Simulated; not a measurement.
# Os2Ga4, PBE with spin-orbit coupling: a self-consistent calculation at fixed positions

Program: an electronic-structure code (development build), plane waves with its own PAW datasets. The cell is strained, with displaced atoms. It was generated, and needn't be a real material.

## Input

Lengths are in Å, energies in eV and positions fractional. Keys for the starting density, mixing and convergence are left out.

```yaml
crystal:
  lattice:
    - [0.063104, 4.815596, -0.01169]
    - [-0.101524, -2.418584, 4.340497]
    - [4.11475, 2.462661, -0.071778]
  atoms:
    - { symbol: Os, position: [0.026889, 0.019961, 0.022648], spin: 2, spin_axis: [0.85797, 0.51349, -0.01497] }
    - { symbol: Os, position: [0.255287, 0.476044, 0.465637], spin: 2, spin_axis: [0.85797, 0.51349, -0.01497] }
    - { symbol: Ga, position: [0.640986, 0.031287, 0.711694] }
    - { symbol: Ga, position: [0.34369, 0.004723, 0.291757] }
    - { symbol: Ga, position: [0.578164, 0.488318, 0.819308] }
    - { symbol: Ga, position: [0.898415, 0.487034, 0.182396] }
kpoints:
  mp_grid: { grid: [5, 4, 5], shift: [0.0, 0.0, 0.5] }
magnetization:
  noncollinear: true
  spin_orbit: true
scf:
  occupations: { method: fermi_dirac }
hamiltonian:
  pseudopotentials: { kind: paw_fr }
  xc: pbe
basis:
  ecutwfc: 420
```

## Result

- Free energy: -37959.1889 eV per cell, -6326.5315 eV per atom (its zero depends on the PAW datasets)
- Energy extrapolated to zero smearing: -37959.1762 eV per cell
- Valence electrons: 84
- k-points at the start of the run: 100
- Spin: spinor wavefunctions, with every site's spin moment under 0.01 μB

Electrons near each atom are the smooth valence density's integral over a sphere (radii in Å: Os 1.40, Ga 1.40). The spheres may overlap, only waves up to 11 Å⁻¹ are summed, and the values aren't ionic charges.

| Atom | Electrons |
|---|---|
| Os 1 | 14.99 |
| Os 2 | 14.94 |
| Ga 3 | 12.56 |
| Ga 4 | 12.65 |
| Ga 5 | 12.57 |
| Ga 6 | 12.55 |

Long-wave Fourier components of the smooth valence density, as its integral over the cell times exp(-iG·r), in electrons:

| h k l | d, Å | Re | Im |
|---|---|---|---|
| 0 1 0 | 4.333 | -0.10 | -7.42 |
| 0 0 1 | 4.080 | 3.66 | -4.18 |
| 1 -1 1 | 3.807 | 0.08 | -3.80 |
| 1 0 1 | 3.746 | -3.51 | -4.03 |
| 1 0 0 | 3.724 | -2.31 | -2.68 |
| 1 -1 0 | 3.688 | -0.21 | -2.60 |
| 0 1 -1 | 3.019 | 4.88 | -0.47 |
| 0 1 1 | 2.924 | 6.36 | 0.67 |
| 2 -1 1 | 2.407 | -0.73 | -0.31 |
| 1 -2 1 | 2.402 | -0.59 | -4.32 |
| 1 1 0 | 2.375 | -1.29 | -3.10 |
| 1 1 1 | 2.357 | -3.76 | -0.02 |
| 1 -2 0 | 2.348 | -5.72 | -0.57 |
| 1 -1 2 | 2.327 | 19.3 | 21.6 |

This state isn't known to be the ground state.
